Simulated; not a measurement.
# Nd2Cu2Si2, PBE: a self-consistent calculation at fixed positions

Program: an electronic-structure code (development build), plane waves with its own PAW datasets. The cell matches entry 1542215 of the Crystallography Open Database, at 0.983 times its volume per atom.

## Input

Lengths are in Å, energies in eV and positions fractional. Keys for the starting density, mixing and convergence are left out.

```yaml
crystal:
  lattice:
    - [4.186398, 0.0, 0.0]
    - [-2.093199, 3.62553, 0.0]
    - [0.0, 0.0, 7.778148]
  atoms:
    - { symbol: Nd, position: [0.0, 0.0, 0.0] }
    - { symbol: Nd, position: [0.0, 0.0, 0.5] }
    - { symbol: Cu, position: [0.3333, 0.6667, 0.25] }
    - { symbol: Cu, position: [0.6666, 0.3333, 0.75] }
    - { symbol: Si, position: [0.3333, 0.6667, 0.75] }
    - { symbol: Si, position: [0.6666, 0.3333, 0.25] }
kpoints:
  mp_grid: { grid: [5, 5, 3], shift: [0.0, 0.0, 0.5] }
magnetization:
  spin_polarized: false
scf:
  occupations: { method: fermi_dirac }
  lower_state_search: "off"
hamiltonian:
  pseudopotentials: { kind: paw }
  xc: pbe
basis:
  ecutwfc: 420
```

## Result

- Free energy: -29184.3651 eV per cell, -4864.0608 eV per atom (its zero depends on the PAW datasets)
- Energy extrapolated to zero smearing: -29183.7539 eV per cell
- Valence electrons: 74
- k-points at the start of the run: 18
- Spin: not polarised

Electrons near each atom are the smooth valence density's integral over a sphere (radii in Å: Nd 1.40, Cu 1.40, Si 1.40). The spheres may overlap, only waves up to 11 Å⁻¹ are summed, and the values aren't ionic charges.

| Atom | Electrons |
|---|---|
| Nd 1 | 11.54 |
| Nd 2 | 11.54 |
| Cu 3 | 18.74 |
| Cu 4 | 18.74 |
| Si 5 | 3.45 |
| Si 6 | 3.45 |

Long-wave Fourier components of the smooth valence density, as its integral over the cell times exp(-iG·r), in electrons:

| h k l | d, Å | Re | Im |
|---|---|---|---|
| 0 0 2 | 3.889 | -18.8 | 0.00 |
| 0 1 0 | 3.626 | -1.35 | 0.00 |
| 1 0 0 | 3.626 | -1.36 | -0.01 |
| 1 -1 0 | 3.626 | -1.36 | -0.01 |
| 0 1 1 | 3.286 | 23.8 | 0.00 |
| 0 1 -1 | 3.286 | -23.8 | 0.00 |
| 1 0 1 | 3.286 | -23.8 | -0.01 |
| 1 0 -1 | 3.286 | 23.8 | 0.01 |
| 1 -1 1 | 3.286 | 23.8 | 0.01 |
| 1 -1 -1 | 3.286 | -23.8 | -0.01 |
| 0 1 2 | 2.652 | 25.3 | 0.00 |
| 0 1 -2 | 2.652 | 25.3 | 0.00 |
| 1 0 2 | 2.652 | 25.3 | 0.00 |
| 1 0 -2 | 2.652 | 25.3 | 0.00 |

This state isn't known to be the ground state.
